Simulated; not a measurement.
# Ag2Si6V2, PBE with spin-orbit coupling: a self-consistent calculation at fixed positions

Program: an electronic-structure code (development build), plane waves with its own PAW datasets. The cell is a known structure type with other elements put in, at an estimated volume. It was generated, and needn't be a real material.

## Input

Lengths are in Å, energies in eV and positions fractional. Keys for the starting density, mixing and convergence are left out.

```yaml
crystal:
  lattice:
    - [2.942475, 5.096513, 0.0]
    - [-2.942475, 5.096513, 0.0]
    - [0.0, -3.397675, 5.5636]
  atoms:
    - { symbol: Ag, position: [0.14183, 0.14183, 0.42549] }
    - { symbol: Ag, position: [0.85817, 0.85817, 0.57451] }
    - { symbol: Si, position: [0.44695, 0.71405, 0.2295] }
    - { symbol: Si, position: [0.0685, 0.44695, 0.2295] }
    - { symbol: Si, position: [0.71405, 0.0685, 0.2295] }
    - { symbol: Si, position: [0.55305, 0.28595, 0.7705] }
    - { symbol: Si, position: [0.9315, 0.55305, 0.7705] }
    - { symbol: Si, position: [0.28595, 0.9315, 0.7705] }
    - { symbol: V, position: [0.35471, 0.35471, 0.06413] }
    - { symbol: V, position: [0.64529, 0.64529, 0.93587] }
kpoints:
  mp_grid: { grid: [4, 4, 3], shift: [0.5, 0.5, 0.5] }
magnetization:
  noncollinear: true
  spin_orbit: true
scf:
  occupations: { method: fermi_dirac, width: 0.0725 }
hamiltonian:
  pseudopotentials: { kind: paw_fr }
  xc: pbe
basis:
  ecutwfc: 420
```

## Result

- Free energy: -24816.8153 eV per cell, -2481.6815 eV per atom (its zero depends on the PAW datasets)
- Energy extrapolated to zero smearing: -24816.7696 eV per cell
- Valence electrons: 88
- k-points at the start of the run: 24
- Spin: spinor wavefunctions, with every site's spin moment under 0.01 μB

Electrons near each atom are the smooth valence density's integral over a sphere (radii in Å: Ag 1.40, Si 1.40, V 1.40). The spheres may overlap, only waves up to 11 Å⁻¹ are summed, and the values aren't ionic charges.

| Atom | Electrons |
|---|---|
| Ag 1 | 18.41 |
| Ag 2 | 18.41 |
| Si 3 | 3.55 |
| Si 4 | 3.55 |
| Si 5 | 3.55 |
| Si 6 | 3.55 |
| Si 7 | 3.55 |
| Si 8 | 3.55 |
| V 9 | 13.19 |
| V 10 | 13.19 |

Long-wave Fourier components of the smooth valence density, as its integral over the cell times exp(-iG·r), in electrons:

| h k l | d, Å | Re | Im |
|---|---|---|---|
| 0 0 1 | 5.564 | -6.71 | 0.00 |
| 1 0 0 | 4.874 | 5.47 | 0.00 |
| 1 1 -1 | 4.874 | 5.47 | 0.00 |
| 0 1 0 | 4.874 | 5.47 | 0.00 |
| 0 1 -1 | 4.350 | -12.7 | 0.00 |
| 1 0 -1 | 4.350 | -12.7 | 0.00 |
| 1 1 0 | 4.350 | -12.7 | 0.00 |
| 0 1 1 | 3.229 | -39.2 | 0.00 |
| 1 0 1 | 3.229 | -39.2 | 0.00 |
| 1 1 -2 | 3.229 | -39.2 | 0.00 |
| 2 1 -1 | 2.942 | 38.6 | 0.00 |
| 1 2 -1 | 2.942 | 38.6 | 0.00 |
| 1 -1 0 | 2.942 | 38.6 | 0.00 |
| 0 1 -2 | 2.792 | -3.33 | 0.00 |

This state isn't known to be the ground state.
